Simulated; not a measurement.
# B, PBE: a self-consistent calculation at fixed positions

Program: an electronic-structure code (development build), plane waves with its own PAW datasets. The system is an isolated atom, molecule or cluster in a periodic box.

## Input

Lengths are in Å, energies in eV and positions fractional. Keys for the starting density, mixing and convergence are left out.

```yaml
crystal:
  lattice:
    - [9.571424, 0.0, 0.0]
    - [0.0, 9.756215, 0.0]
    - [0.0, 0.0, 10.162712]
  atoms:
    - { symbol: B, position: [0.5, 0.5, 0.5], spin: -2.18 }
kpoints:
  mp_grid: { grid: [1, 1, 1], shift: [0.0, 0.0, 0.0] }
magnetization:
  spin_polarized: true
scf:
  occupations: { method: gaussian, width: 0.0424 }
hamiltonian:
  pseudopotentials: { kind: paw }
  xc: pbe
basis:
  ecutwfc: 420
```

## Result

- Free energy: -149.6662 eV per cell, -149.6662 eV per atom (its zero depends on the PAW datasets)
- Energy extrapolated to zero smearing: -149.6662 eV per cell
- Valence electrons: 3
- k-points at the start of the run: 1 (the crystal's symmetry wasn't imposed)
- Spin: collinear
- Total spin moment of the cell: about -1.0 μB

Electrons near each atom are the smooth valence density's integral over a sphere (radii in Å: B 1.15). The spheres may overlap, only waves up to 11 Å⁻¹ are summed, and the values aren't ionic charges. The spin moments are the program's own, from other spheres that don't overlap.

| Atom | Electrons | Spin moment, μB |
|---|---|---|
| B 1 | 1.89 | -1.00 |

Long-wave Fourier components of the smooth valence density, as its integral over the cell times exp(-iG·r), in electrons:

| h k l | d, Å | Re | Im |
|---|---|---|---|
| 0 0 1 | 10.163 | -2.72 | 0.00 |
| 0 1 0 | 9.756 | -2.72 | 0.00 |
| 1 0 0 | 9.571 | -2.72 | 0.00 |
| 0 1 1 | 7.038 | 2.39 | 0.00 |
| 0 1 -1 | 7.038 | 2.55 | 0.00 |
| 1 0 1 | 6.968 | 2.40 | 0.00 |
| 1 0 -1 | 6.968 | 2.55 | 0.00 |
| 1 1 0 | 6.832 | 2.41 | 0.00 |
| 1 -1 0 | 6.832 | 2.53 | 0.00 |
| 1 1 1 | 5.670 | -2.06 | 0.00 |
| 1 1 -1 | 5.670 | -2.34 | 0.00 |
| 1 -1 1 | 5.670 | -2.31 | 0.00 |
| 1 -1 -1 | 5.670 | -2.30 | 0.00 |
| 0 0 2 | 5.081 | 2.06 | 0.00 |

This state isn't known to be the ground state.
